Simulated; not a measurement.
# NiF2O2, a composed functional: a self-consistent calculation at fixed positions

Program: an electronic-structure code (development build), plane waves with its own PAW datasets. The system is an isolated atom, molecule or cluster in a periodic box.

## Input

Lengths are in Å, energies in eV and positions fractional. Keys for the starting density, mixing and convergence are left out.

```yaml
crystal:
  lattice:
    - [10.988476, 0.0, 0.0]
    - [0.0, 10.988476, 0.0]
    - [0.0, 0.0, 10.988476]
  atoms:
    - { symbol: Ni, position: [0.5, 0.5, 0.5], spin: 2 }
    - { symbol: F, position: [0.649070572, 0.5, 0.5] }
    - { symbol: F, position: [0.5, 0.649070572, 0.5] }
    - { symbol: O, position: [0.341226479, 0.5, 0.5] }
    - { symbol: O, position: [0.5, 0.341226479, 0.5] }
kpoints:
  mp_grid: { grid: [1, 1, 1], shift: [0.0, 0.0, 0.0] }
magnetization:
  spin_polarized: true
scf:
  occupations: { method: gaussian, width: 0.0114 }
hamiltonian:
  pseudopotentials: { kind: paw }
  xc: { exchange: { pbe: 0.78, b88: 0.22 }, correlation: pbesol }
basis:
  ecutwfc: 420
```

## Result

- Free energy: -8595.5886 eV per cell, -1719.1177 eV per atom (its zero depends on the PAW datasets)
- Energy extrapolated to zero smearing: -8595.5886 eV per cell
- Valence electrons: 44
- k-points at the start of the run: 1
- Spin: collinear
- Total spin moment of the cell: about 4.0 μB

Electrons near each atom are the smooth valence density's integral over a sphere (radii in Å: Ni 1.38, F 0.96, O 0.95). The spheres may overlap, only waves up to 11 Å⁻¹ are summed, and the values aren't ionic charges. The spin moments are the program's own, from other spheres that don't overlap.

| Atom | Electrons | Spin moment, μB |
|---|---|---|
| Ni 1 | 20.14 | 1.06 |
| F 2 | 6.73 | 0.13 |
| F 3 | 6.73 | 0.13 |
| O 4 | 5.29 | 1.03 |
| O 5 | 5.29 | 1.03 |

Long-wave Fourier components of the smooth valence density, as its integral over the cell times exp(-iG·r), in electrons:

| h k l | d, Å | Re | Im |
|---|---|---|---|
| 0 0 1 | 10.989 | -42.9 | 0.00 |
| 0 1 0 | 10.989 | -37.3 | 0.71 |
| 1 0 0 | 10.989 | -37.3 | 0.71 |
| 0 1 1 | 7.770 | 36.4 | -0.72 |
| 0 1 -1 | 7.770 | 36.4 | -0.72 |
| 1 0 1 | 7.770 | 36.4 | -0.72 |
| 1 0 -1 | 7.770 | 36.4 | -0.72 |
| 1 1 0 | 7.770 | 31.0 | -1.44 |
| 1 -1 0 | 7.770 | 31.0 | 0.00 |
| 1 1 1 | 6.344 | -30.3 | 1.46 |
| 1 1 -1 | 6.344 | -30.3 | 1.46 |
| 1 -1 1 | 6.344 | -30.3 | 0.00 |
| 1 -1 -1 | 6.344 | -30.3 | 0.00 |
| 0 0 2 | 5.494 | 40.0 | 0.00 |

This state isn't known to be the ground state.
